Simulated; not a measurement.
# La2Ni2AlC, PBEsol: a self-consistent calculation at fixed positions

Program: an electronic-structure code (development build), plane waves with its own PAW datasets. The cell is a known structure type with other elements put in, at an estimated volume. It was generated, and needn't be a real material.

## Input

Lengths are in Å, energies in eV and positions fractional. Keys for the starting density, mixing and convergence are left out.

```yaml
crystal:
  lattice:
    - [-2.091414, 3.05712, 4.544117]
    - [4.182827, 0.0, 0.0]
    - [2.091414, 3.05712, -4.544117]
  atoms:
    - { symbol: La, position: [0.18923, 0.68923, 0.81077] }
    - { symbol: La, position: [0.81077, 0.31077, 0.18923] }
    - { symbol: Ni, position: [0.29332, 0.0, 0.29332] }
    - { symbol: Ni, position: [0.70668, 0.0, 0.70668] }
    - { symbol: Al, position: [0.5, 0.5, 0.5] }
    - { symbol: C, position: [0.0, 0.0, 0.0] }
kpoints:
  mp_grid: { grid: [4, 5, 4], shift: [0.5, 0.5, 0.5] }
magnetization:
  spin_polarized: false
scf:
  occupations: { method: fermi_dirac }
  lower_state_search: "off"
hamiltonian:
  pseudopotentials: { kind: paw }
  xc: pbesol
basis:
  ecutwfc: 420
```

## Result

- Free energy: -24705.9646 eV per cell, -4117.6608 eV per atom (its zero depends on the PAW datasets)
- Energy extrapolated to zero smearing: -24705.8615 eV per cell
- Valence electrons: 65
- k-points at the start of the run: 26
- Spin: not polarised

Electrons near each atom are the smooth valence density's integral over a sphere (radii in Å: La 1.40, Ni 1.38, Al 1.40, C 1.06). The spheres may overlap, only waves up to 11 Å⁻¹ are summed, and the values aren't ionic charges.

| Atom | Electrons |
|---|---|
| La 1 | 8.23 |
| La 2 | 8.23 |
| Ni 3 | 18.13 |
| Ni 4 | 18.13 |
| Al 5 | 2.24 |
| C 6 | 3.91 |

Long-wave Fourier components of the smooth valence density, as its integral over the cell times exp(-iG·r), in electrons:

| h k l | d, Å | Re | Im |
|---|---|---|---|
| 0 0 1 | 5.073 | -1.59 | 0.00 |
| 1 0 0 | 5.073 | -1.59 | 0.00 |
| 1 0 -1 | 4.544 | 26.7 | 0.00 |
| 0 1 0 | 3.800 | 27.6 | 0.00 |
| 1 -1 -1 | 3.800 | 27.6 | 0.00 |
| 0 1 1 | 3.452 | -14.2 | 0.00 |
| 1 -1 0 | 3.452 | -14.2 | 0.00 |
| 1 0 1 | 3.057 | -12.2 | 0.00 |
| 0 1 -1 | 2.749 | 0.35 | 0.00 |
| 1 1 0 | 2.749 | 0.35 | 0.00 |
| 1 -1 -2 | 2.749 | 0.35 | 0.00 |
| 2 -1 -1 | 2.749 | 0.35 | 0.00 |
| 1 0 -2 | 2.715 | -11.2 | 0.00 |
| 2 0 -1 | 2.715 | -11.2 | 0.00 |

This state isn't known to be the ground state.
